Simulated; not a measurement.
# Si4Cu4Tb3, a composed functional: a self-consistent calculation at fixed positions

Program: an electronic-structure code (development build), plane waves with its own PAW datasets. The cell is a slab in vacuum. It was generated, and needn't be a real material.

## Input

Lengths are in Å, energies in eV and positions fractional. Keys for the starting density, mixing and convergence are left out.

```yaml
crystal:
  lattice:
    - [6.809253, 0.0, 0.0]
    - [-0.078716, -4.068532, 0.0]
    - [0.0, 0.0, 23.00474539]
  atoms:
    - { symbol: Si, position: [0.350826, 0.891028, 0.55250938] }
    - { symbol: Si, position: [0.866149, 0.422526, 0.60014307] }
    - { symbol: Cu, position: [0.709596, 0.912023, 0.62518817] }
    - { symbol: Cu, position: [0.551764, 0.448277, 0.54191049] }
    - { symbol: Cu, position: [0.052187, 0.844082, 0.63051102] }
    - { symbol: Cu, position: [0.186137, 0.366003, 0.53823332] }
    - { symbol: Si, position: [0.698895, 0.373213, 0.43920908] }
    - { symbol: Si, position: [0.998938, 0.385173, 0.43671147] }
    - { symbol: Tb, position: [0.874693, 0.901537, 0.4981513] }
    - { symbol: Tb, position: [0.872311, 0.7963, 0.36948898] }
    - { symbol: Tb, position: [0.365978, 0.881883, 0.44100845] }
kpoints:
  mp_grid: { grid: [3, 5, 1], shift: [0.0, 0.5, 0.0] }
magnetization:
  spin_polarized: false
scf:
  occupations: { method: fermi_dirac }
  lower_state_search: "off"
hamiltonian:
  pseudopotentials: { kind: paw }
  xc: { exchange: slater, correlation: lyp }
efield:
  axis: 3
  dipole_correction: true
  amplitude: -0.102
basis:
  ecutwfc: 420
```

## Result

- Free energy: -57411.2749 eV per cell, -5219.2068 eV per atom (its zero depends on the PAW datasets)
- Energy extrapolated to zero smearing: -57410.0517 eV per cell
- Valence electrons: 149
- k-points at the start of the run: 8
- Spin: not polarised

Electrons near each atom are the smooth valence density's integral over a sphere (radii in Å: Si 1.40, Cu 1.40, Tb 1.40). The spheres may overlap, only waves up to 11 Å⁻¹ are summed, and the values aren't ionic charges.

| Atom | Electrons |
|---|---|
| Si 1 | 3.47 |
| Si 2 | 3.41 |
| Cu 3 | 18.46 |
| Cu 4 | 18.67 |
| Cu 5 | 18.44 |
| Cu 6 | 18.75 |
| Si 7 | 3.85 |
| Si 8 | 3.99 |
| Tb 9 | 17.18 |
| Tb 10 | 17.14 |
| Tb 11 | 16.93 |

Long-wave Fourier components of the smooth valence density, as its integral over the cell times exp(-iG·r), in electrons:

| h k l | d, Å | Re | Im |
|---|---|---|---|
| 0 0 1 | 23.005 | -126 | 16.5 |
| 0 0 2 | 11.502 | 71.1 | -24.8 |
| 0 0 3 | 7.668 | -14.6 | 21.6 |
| 1 0 0 | 6.808 | 17.3 | 15.2 |
| 1 0 1 | 6.528 | -10.8 | -6.95 |
| 1 0 -1 | 6.528 | -9.45 | -10.2 |
| 1 0 2 | 5.859 | -4.40 | -8.41 |
| 1 0 -2 | 5.859 | -7.54 | -4.38 |
| 0 0 4 | 5.751 | -16.1 | -10.9 |
| 1 0 3 | 5.091 | 16.4 | 19.6 |
| 1 0 -3 | 5.091 | 20.8 | 18.3 |
| 0 0 5 | 4.601 | 13.5 | 1.06 |
| 1 0 4 | 4.393 | -16.4 | -17.7 |
| 1 0 -4 | 4.393 | -19.2 | -21.8 |

This state isn't known to be the ground state.
